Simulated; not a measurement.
# NH3, a composed functional: a self-consistent calculation at fixed positions

Program: an electronic-structure code (development build), plane waves with its own PAW datasets. The system is an isolated atom, molecule or cluster in a periodic box.

## Input

Lengths are in Å, energies in eV and positions fractional. Keys for the starting density, mixing and convergence are left out.

```yaml
crystal:
  lattice:
    - [11.251312, 0.0, 0.0]
    - [0.0, 11.374081, 0.0]
    - [0.0, 0.0, 11.005761]
  atoms:
    - { symbol: "N", position: [0.508920099, 0.507281346, 0.522155992] }
    - { symbol: H, position: [0.47661749, 0.440941379, 0.472947169] }
    - { symbol: H, position: [0.445752723, 0.558334906, 0.544302028] }
    - { symbol: H, position: [0.554247277, 0.559058621, 0.455697972] }
kpoints:
  mp_grid: { grid: [1, 1, 1], shift: [0.0, 0.0, 0.0] }
magnetization:
  spin_polarized: false
scf:
  occupations: { method: gaussian, width: 0.1486 }
  lower_state_search: "off"
hamiltonian:
  pseudopotentials: { kind: paw }
  xc: { exchange: r2scan, correlation: pbe }
basis:
  ecutwfc: 500
```

## Result

- Free energy: -433.8375 eV per cell, -108.4594 eV per atom (its zero depends on the PAW datasets)
- Energy extrapolated to zero smearing: -433.8375 eV per cell
- Valence electrons: 8
- k-points at the start of the run: 1
- Spin: not polarised

Electrons near each atom are the smooth valence density's integral over a sphere (radii in Å: N 1.02, H 0.66). The spheres may overlap, only waves up to 11 Å⁻¹ are summed, and the values aren't ionic charges.

| Atom | Electrons |
|---|---|
| N 1 | 5.51 |
| H 2 | 1.01 |
| H 3 | 1.11 |
| H 4 | 0.89 |

Long-wave Fourier components of the smooth valence density, as its integral over the cell times exp(-iG·r), in electrons:

| h k l | d, Å | Re | Im |
|---|---|---|---|
| 0 1 0 | 11.374 | -7.61 | 0.52 |
| 1 0 0 | 11.251 | -7.63 | 0.23 |
| 0 0 1 | 11.006 | -7.59 | 0.65 |
| 1 1 0 | 7.999 | 7.22 | -0.70 |
| 1 -1 0 | 7.999 | 7.30 | 0.25 |
| 0 1 1 | 7.909 | 7.17 | -1.12 |
| 0 1 -1 | 7.909 | 7.28 | 0.15 |
| 1 0 1 | 7.868 | 7.28 | -0.83 |
| 1 0 -1 | 7.868 | 7.22 | 0.41 |
| 1 1 1 | 6.471 | -6.84 | 1.31 |
| 1 1 -1 | 6.471 | -6.89 | 0.00 |
| 1 -1 1 | 6.471 | -7.03 | 0.33 |
| 1 -1 -1 | 6.471 | -6.86 | -0.80 |
| 0 2 0 | 5.687 | 6.54 | -0.92 |

This state isn't known to be the ground state.
